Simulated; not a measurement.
# O8Mo2Re2, r2SCAN: a self-consistent calculation at fixed positions

Program: an electronic-structure code (development build), plane waves with its own PAW datasets. The cell is a known structure type with other elements put in, at an estimated volume. It was generated, and needn't be a real material.

## Input

Lengths are in Å, energies in eV and positions fractional. Keys for the starting density, mixing and convergence are left out.

```yaml
crystal:
  lattice:
    - [4.72731, 2.880947, 0.0]
    - [4.72731, -2.880947, 0.0]
    - [0.161982, 0.0, -4.661743]
  atoms:
    - { symbol: O, position: [0.1249, 0.1249, 0.218] }
    - { symbol: O, position: [0.8751, 0.8751, 0.782] }
    - { symbol: Mo, position: [0.253, 0.253, 0.495] }
    - { symbol: Mo, position: [0.747, 0.747, 0.505] }
    - { symbol: O, position: [0.3786, 0.918, 0.7067] }
    - { symbol: O, position: [0.082, 0.6214, 0.2933] }
    - { symbol: O, position: [0.6214, 0.082, 0.2933] }
    - { symbol: O, position: [0.918, 0.3786, 0.7067] }
    - { symbol: O, position: [0.4104, 0.4104, 0.755] }
    - { symbol: O, position: [0.5896, 0.5896, 0.245] }
    - { symbol: Re, position: [0.7737, 0.2263, 0.0] }
    - { symbol: Re, position: [0.2263, 0.7737, 0.0] }
kpoints:
  mp_grid: { grid: [4, 4, 4], shift: [0.0, 0.0, 0.0] }
magnetization:
  spin_polarized: false
scf:
  occupations: { method: cold, width: 0.2532 }
  lower_state_search: "off"
hamiltonian:
  pseudopotentials: { kind: paw }
  xc: r2scan
basis:
  ecutwfc: 500
```

## Result

- Free energy: -36244.0112 eV per cell, -3020.3343 eV per atom (its zero depends on the PAW datasets)
- Energy extrapolated to zero smearing: -36244.0039 eV per cell
- Valence electrons: 106
- k-points at the start of the run: 24
- Spin: not polarised

Electrons near each atom are the smooth valence density's integral over a sphere (radii in Å: O 0.95, Mo 1.40, Re 1.40). The spheres may overlap, only waves up to 11 Å⁻¹ are summed, and the values aren't ionic charges.

| Atom | Electrons |
|---|---|
| O 1 | 5.89 |
| O 2 | 5.89 |
| Mo 3 | 13.89 |
| Mo 4 | 13.89 |
| O 5 | 5.91 |
| O 6 | 5.91 |
| O 7 | 5.91 |
| O 8 | 5.91 |
| O 9 | 5.76 |
| O 10 | 5.76 |
| Re 11 | 14.16 |
| Re 12 | 14.16 |

Long-wave Fourier components of the smooth valence density, as its integral over the cell times exp(-iG·r), in electrons:

| h k l | d, Å | Re | Im |
|---|---|---|---|
| 0 1 0 | 4.919 | 3.15 | 0.00 |
| 1 0 0 | 4.919 | 3.15 | 0.00 |
| 1 1 0 | 4.724 | 0.06 | 0.00 |
| 0 0 1 | 4.662 | -1.71 | 0.00 |
| 0 1 1 | 3.415 | 3.67 | 0.00 |
| 1 0 1 | 3.415 | 3.67 | 0.00 |
| 1 1 1 | 3.377 | 36.3 | 0.00 |
| 0 1 -1 | 3.354 | 3.97 | 0.00 |
| 1 0 -1 | 3.354 | 3.97 | 0.00 |
| 1 1 -1 | 3.262 | 35.7 | 0.00 |
| 1 -1 0 | 2.881 | 0.28 | 0.00 |
| 1 2 0 | 2.764 | -3.86 | 0.00 |
| 2 1 0 | 2.764 | -3.86 | 0.00 |
| 0 2 0 | 2.460 | -16.7 | 0.00 |

This state isn't known to be the ground state.
